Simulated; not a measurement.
# AuGa2Mn2Se2, r2SCAN: a self-consistent calculation at fixed positions

Program: an electronic-structure code (development build), plane waves with its own PAW datasets. The cell is a stack of two films. It was generated, and needn't be a real material.

## Input

Lengths are in Å, energies in eV and positions fractional. Keys for the starting density, mixing and convergence are left out.

```yaml
crystal:
  lattice:
    - [4.286393, 0.049573, -0.023198]
    - [2.100265, -3.700522, 0.059776]
    - [-0.058225, -0.206858, 10.765029]
  atoms:
    - { symbol: Au, position: [0.393725, 0.575884, 0.189572] }
    - { symbol: Ga, position: [0.814611, 0.870966, 0.27124] }
    - { symbol: Ga, position: [0.115143, 0.159323, 0.080405] }
    - { symbol: Mn, position: [0.356801, 0.732831, 0.518085], spin: -4.5 }
    - { symbol: Mn, position: [0.588195, 0.029469, 0.771284], spin: 4.5 }
    - { symbol: Se, position: [0.754342, 0.978223, 0.525637] }
    - { symbol: Se, position: [0.960122, 0.324039, 0.846637] }
kpoints:
  mp_grid: { grid: [5, 5, 2], shift: [0.0, 0.5, 0.5] }
magnetization:
  spin_polarized: true
scf:
  occupations: { method: fermi_dirac }
hamiltonian:
  pseudopotentials: { kind: paw }
  xc: r2scan
basis:
  ecutwfc: 500
```

## Result

- Free energy: -39510.0552 eV per cell, -5644.2936 eV per atom (its zero depends on the PAW datasets)
- Energy extrapolated to zero smearing: -39510.0208 eV per cell
- Valence electrons: 107
- k-points at the start of the run: 25
- Spin: collinear
- Total spin moment of the cell: about 0.2 μB

Electrons near each atom are the smooth valence density's integral over a sphere (radii in Å: Au 1.40, Ga 1.40, Mn 1.40, Se 1.40). The spheres may overlap, only waves up to 11 Å⁻¹ are summed, and the values aren't ionic charges. The spin moments are the program's own, from other spheres that don't overlap.

| Atom | Electrons | Spin moment, μB |
|---|---|---|
| Au 1 | 17.97 | -0.01 |
| Ga 2 | 11.95 | 0.00 |
| Ga 3 | 11.89 | 0.00 |
| Mn 4 | 14.07 | -3.95 |
| Mn 5 | 13.87 | 4.28 |
| Se 6 | 15.28 | -0.01 |
| Se 7 | 15.12 | 0.01 |

Long-wave Fourier components of the smooth valence density, as its integral over the cell times exp(-iG·r), in electrons:

| h k l | d, Å | Re | Im |
|---|---|---|---|
| 0 0 1 | 10.759 | -2.76 | -4.35 |
| 0 0 2 | 5.379 | -8.19 | -8.55 |
| 1 0 0 | 3.751 | -3.94 | 6.42 |
| 0 1 0 | 3.723 | 16.8 | 5.18 |
| 1 1 0 | 3.678 | 5.26 | 3.70 |
| 0 0 3 | 3.586 | -45.3 | 6.87 |
| 1 0 -1 | 3.573 | 25.3 | -12.4 |
| 0 1 1 | 3.560 | 5.24 | -15.0 |
| 1 0 1 | 3.511 | 2.84 | -8.84 |
| 1 1 1 | 3.491 | 0.86 | -37.0 |
| 0 1 -1 | 3.477 | -30.6 | -34.7 |
| 1 1 -1 | 3.470 | -14.0 | -3.19 |
| 1 0 -2 | 3.118 | 20.7 | -20.5 |
| 0 1 2 | 3.117 | 13.7 | 2.05 |

This state isn't known to be the ground state.
